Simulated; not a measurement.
# Cu4BaAsSb, r2SCAN: a self-consistent calculation at fixed positions

Program: an electronic-structure code (development build), plane waves with its own PAW datasets. The cell is a crystal's, with a point defect. It was generated, and needn't be a real material.

## Input

Lengths are in Å, energies in eV and positions fractional. Keys for the starting density, mixing and convergence are left out.

```yaml
crystal:
  lattice:
    - [2.222407, 3.917637, -0.085434]
    - [-2.185922, 3.896572, -0.058594]
    - [-0.063878, -2.764963, 8.622839]
  atoms:
    - { symbol: Cu, position: [0.164261, 0.145474, 0.416106] }
    - { symbol: Cu, position: [0.924157, 0.893002, 0.58162] }
    - { symbol: Cu, position: [0.414209, 0.463281, 0.321779] }
    - { symbol: Cu, position: [0.563127, 0.573217, 0.674039] }
    - { symbol: Ba, position: [0.009148, 0.975811, 0.966907] }
    - { symbol: As, position: [0.199454, 0.23057, 0.719993] }
    - { symbol: Sb, position: [0.771897, 0.74175, 0.256049] }
kpoints:
  mp_grid: { grid: [5, 5, 2], shift: [0.5, 0.0, 0.0] }
magnetization:
  spin_polarized: false
scf:
  occupations: { method: gaussian, width: 0.213 }
  lower_state_search: "off"
hamiltonian:
  pseudopotentials: { kind: paw }
  xc: r2scan
basis:
  ecutwfc: 500
```

## Result

- Free energy: -43854.9332 eV per cell, -6264.9905 eV per atom (its zero depends on the PAW datasets)
- Energy extrapolated to zero smearing: -43854.9245 eV per cell
- Valence electrons: 116
- k-points at the start of the run: 26
- Spin: not polarised

Electrons near each atom are the smooth valence density's integral over a sphere (radii in Å: Cu 1.40, Ba 1.40, As 1.40, Sb 1.40). The spheres may overlap, only waves up to 11 Å⁻¹ are summed, and the values aren't ionic charges.

| Atom | Electrons |
|---|---|
| Cu 1 | 18.34 |
| Cu 2 | 18.51 |
| Cu 3 | 18.55 |
| Cu 4 | 18.52 |
| Ba 5 | 7.36 |
| As 6 | 14.22 |
| Sb 7 | 13.22 |

Long-wave Fourier components of the smooth valence density, as its integral over the cell times exp(-iG·r), in electrons:

| h k l | d, Å | Re | Im |
|---|---|---|---|
| 0 0 1 | 8.570 | -43.0 | 1.35 |
| 0 0 2 | 4.285 | -20.7 | -1.64 |
| 1 1 -1 | 3.882 | -15.1 | -4.27 |
| 1 0 0 | 3.795 | 3.87 | -9.24 |
| 0 1 0 | 3.778 | -1.96 | 0.55 |
| 1 0 -1 | 3.721 | -0.60 | 2.42 |
| 1 1 0 | 3.699 | 6.41 | -4.76 |
| 0 1 -1 | 3.673 | -2.31 | -2.31 |
| 1 1 -2 | 3.393 | 5.92 | 9.42 |
| 0 1 1 | 3.275 | -2.00 | 7.76 |
| 1 0 1 | 3.264 | -5.92 | 12.0 |
| 1 0 -2 | 3.127 | 2.09 | 1.62 |
| 0 1 -2 | 3.080 | 8.11 | -0.21 |
| 1 1 1 | 3.056 | 6.38 | 7.24 |

This state isn't known to be the ground state.
